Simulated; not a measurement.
# Ru2AlNb, a composed functional: a self-consistent calculation at fixed positions

Program: an electronic-structure code (development build), plane waves with its own PAW datasets. The cell matches entry 1523383 of the Crystallography Open Database, at 1.009 times its volume per atom.

## Input

Lengths are in Å, energies in eV and positions fractional. Keys for the starting density, mixing and convergence are left out.

```yaml
crystal:
  lattice:
    - [0.0, 3.07697811, 3.07697811]
    - [3.07697811, 0.0, 3.07697811]
    - [3.07697811, 3.07697811, 0.0]
  atoms:
    - { symbol: Ru, position: [0.25, 0.25, 0.25] }
    - { symbol: Ru, position: [0.75, 0.75, 0.75] }
    - { symbol: Al, position: [0.0, 0.0, 0.0] }
    - { symbol: Nb, position: [0.5, 0.5, 0.5] }
kpoints:
  mp_grid: { grid: [5, 5, 5], shift: [0.0, 0.0, 0.0] }
magnetization:
  spin_polarized: false
scf:
  occupations: { method: fermi_dirac }
  lower_state_search: "off"
hamiltonian:
  pseudopotentials: { kind: paw }
  xc: { exchange: r2scan, correlation: pbesol }
basis:
  ecutwfc: 500
```

## Result

- Free energy: -16912.5398 eV per cell, -4228.1350 eV per atom (its zero depends on the PAW datasets)
- Energy extrapolated to zero smearing: -16912.5349 eV per cell
- Valence electrons: 48
- k-points at the start of the run: 10
- Spin: not polarised

Electrons near each atom are the smooth valence density's integral over a sphere (radii in Å: Ru 1.40, Al 1.40, Nb 1.40). The spheres may overlap, only waves up to 11 Å⁻¹ are summed, and the values aren't ionic charges.

| Atom | Electrons |
|---|---|
| Ru 1 | 15.41 |
| Ru 2 | 15.41 |
| Al 3 | 2.52 |
| Nb 4 | 11.53 |

Long-wave Fourier components of the smooth valence density, as its integral over the cell times exp(-iG·r), in electrons:

| h k l | d, Å | Re | Im |
|---|---|---|---|
| 0 1 0 | 3.553 | -7.03 | 0.00 |
| 1 0 0 | 3.553 | -7.03 | 0.00 |
| 0 0 1 | 3.553 | -7.03 | 0.00 |
| 1 1 1 | 3.553 | -7.03 | 0.00 |
| 0 1 1 | 3.077 | -12.3 | 0.00 |
| 1 0 1 | 3.077 | -12.3 | 0.00 |
| 1 1 0 | 3.077 | -12.3 | 0.00 |
| 1 -1 0 | 2.176 | 17.3 | 0.00 |
| 0 1 -1 | 2.176 | 17.3 | 0.00 |
| 1 0 -1 | 2.176 | 17.3 | 0.00 |
| 1 2 1 | 2.176 | 17.3 | 0.00 |
| 2 1 1 | 2.176 | 17.3 | 0.00 |
| 1 1 2 | 2.176 | 17.3 | 0.00 |
| 0 2 1 | 1.855 | -3.31 | 0.00 |

This state isn't known to be the ground state.
